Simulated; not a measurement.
# Zn3Pd2Ce, a composed functional: a self-consistent calculation at fixed positions

Program: an electronic-structure code (development build), plane waves with its own PAW datasets. The cell is a slab in vacuum. It was generated, and needn't be a real material.

## Input

Lengths are in Å, energies in eV and positions fractional. Keys for the starting density, mixing and convergence are left out.

```yaml
crystal:
  lattice:
    - [6.85623, 0.0, 0.0]
    - [2.154875, 4.9535, 0.0]
    - [0.0, 0.0, 19.83584017]
  atoms:
    - { symbol: Zn, position: [0.220614, 0.659002, 0.50630052] }
    - { symbol: Zn, position: [0.269368, 0.115396, 0.5135172] }
    - { symbol: Zn, position: [0.984397, 0.477816, 0.42851727] }
    - { symbol: Pd, position: [0.916435, 0.577435, 0.57148273], spin: 1.0 }
    - { symbol: Pd, position: [0.542079, 0.755712, 0.46458315], spin: 1.0 }
    - { symbol: Ce, position: [0.71638, 0.123082, 0.52116178], spin: 1.0 }
kpoints:
  mp_grid: { grid: [3, 4, 1], shift: [0.0, 0.5, 0.0] }
magnetization:
  spin_polarized: true
scf:
  occupations: { method: gaussian, width: 0.1301 }
hamiltonian:
  pseudopotentials: { kind: paw }
  xc:
    exchange: { pbe: { weight: 1.0, kappa: 1.025, mu: 0.1439 } }
    correlation: pbe
efield:
  axis: 3
  dipole_correction: true
basis:
  ecutwfc: 420
```

## Result

- Free energy: -30184.2816 eV per cell, -5030.7136 eV per atom (its zero depends on the PAW datasets)
- Energy extrapolated to zero smearing: -30184.2303 eV per cell
- Valence electrons: 84
- k-points at the start of the run: 6
- Spin: collinear
- Total spin moment of the cell: about 1.2 μB

Electrons near each atom are the smooth valence density's integral over a sphere (radii in Å: Zn 1.40, Pd 1.40, Ce 1.40). The spheres may overlap, only waves up to 11 Å⁻¹ are summed, and the values aren't ionic charges. The spin moments are the program's own, from other spheres that don't overlap.

| Atom | Electrons | Spin moment, μB |
|---|---|---|
| Zn 1 | 11.15 | 0.00 |
| Zn 2 | 11.29 | 0.00 |
| Zn 3 | 10.94 | 0.00 |
| Pd 4 | 17.12 | -0.03 |
| Pd 5 | 17.24 | -0.01 |
| Ce 6 | 9.26 | 1.06 |

Long-wave Fourier components of the smooth valence density, as its integral over the cell times exp(-iG·r), in electrons:

| h k l | d, Å | Re | Im |
|---|---|---|---|
| 0 0 1 | 19.836 | -79.4 | 1.65 |
| 0 0 2 | 9.918 | 66.7 | -2.73 |
| 0 0 3 | 6.612 | -49.3 | 2.90 |
| 1 0 0 | 6.287 | 7.99 | 0.82 |
| 1 0 1 | 5.993 | -7.81 | 4.90 |
| 1 0 -1 | 5.993 | -3.98 | -4.24 |
| 1 0 2 | 5.310 | 3.41 | -11.8 |
| 1 0 -2 | 5.310 | -2.80 | 4.93 |
| 1 1 0 | 4.973 | -25.9 | -10.6 |
| 0 0 4 | 4.959 | 31.0 | -2.21 |
| 0 1 0 | 4.954 | -15.3 | 17.4 |
| 1 1 1 | 4.824 | 18.6 | 8.88 |
| 1 1 -1 | 4.824 | 27.6 | 11.1 |
| 0 1 1 | 4.806 | 13.5 | -16.7 |

This state isn't known to be the ground state. An open f shell has many self-consistent states, and a run often ends in a higher one.
